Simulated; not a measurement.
# ScNi5, r2SCAN: a self-consistent calculation at fixed positions

Program: an electronic-structure code (development build), plane waves with its own PAW datasets. The cell is strained, with displaced atoms. It was generated, and needn't be a real material.

## Input

Lengths are in Å, energies in eV and positions fractional. Keys for the starting density, mixing and convergence are left out.

```yaml
crystal:
  lattice:
    - [2.383794, 4.088816, -0.022695]
    - [-2.341218, 4.064235, -0.037444]
    - [0.0117, -0.027543, 3.739536]
  atoms:
    - { symbol: Sc, position: [0.955976, 0.027293, 0.047843] }
    - { symbol: Ni, position: [0.578727, 0.476548, 0.481877] }
    - { symbol: Ni, position: [0.479494, 0.002429, 0.58412] }
    - { symbol: Ni, position: [0.018892, 0.52028, 0.458482] }
    - { symbol: Ni, position: [0.310667, 0.333156, 0.026557] }
    - { symbol: Ni, position: [0.720238, 0.671131, 0.036835] }
kpoints:
  mp_grid: { grid: [5, 5, 5], shift: [0.0, 0.5, 0.0] }
magnetization:
  spin_polarized: false
scf:
  occupations: { method: fermi_dirac, width: 0.1219 }
  lower_state_search: "off"
hamiltonian:
  pseudopotentials: { kind: paw }
  xc: r2scan
basis:
  ecutwfc: 500
```

## Result

- Free energy: -31366.3813 eV per cell, -5227.7302 eV per atom (its zero depends on the PAW datasets)
- Energy extrapolated to zero smearing: -31366.2144 eV per cell
- Valence electrons: 101
- k-points at the start of the run: 63
- Spin: not polarised

Electrons near each atom are the smooth valence density's integral over a sphere (radii in Å: Sc 1.40, Ni 1.38). The spheres may overlap, only waves up to 11 Å⁻¹ are summed, and the values aren't ionic charges.

| Atom | Electrons |
|---|---|
| Sc 1 | 9.66 |
| Ni 2 | 18.22 |
| Ni 3 | 18.28 |
| Ni 4 | 18.78 |
| Ni 5 | 18.46 |
| Ni 6 | 18.64 |

Long-wave Fourier components of the smooth valence density, as the integral over the cell of the density times exp(-iG·r), in electrons:

| h k l | d, Å | Re | Im |
|---|---|---|---|
| 1 0 0 | 4.106 | -14.5 | 6.54 |
| 1 1 0 | 4.076 | -29.3 | 0.00 |
| 0 1 0 | 4.069 | -22.3 | -1.70 |
| 0 0 1 | 3.739 | -5.75 | -6.16 |
| 1 1 -1 | 2.776 | -2.13 | 8.09 |
| 0 1 -1 | 2.771 | 6.35 | -12.7 |
| 1 0 -1 | 2.767 | 5.74 | 7.74 |
| 1 0 1 | 2.762 | 10.9 | -10.1 |
| 0 1 1 | 2.736 | 7.81 | 11.7 |
| 1 1 1 | 2.735 | -0.04 | 2.59 |
| 2 1 0 | 2.366 | 17.5 | 13.5 |
| 1 -1 0 | 2.362 | 13.4 | -8.70 |
| 1 2 0 | 2.345 | 15.0 | -6.23 |
| 2 0 0 | 2.053 | 12.4 | -3.04 |

This state isn't known to be the ground state. Spin polarisation was switched off, and a magnetic state may lie much lower.
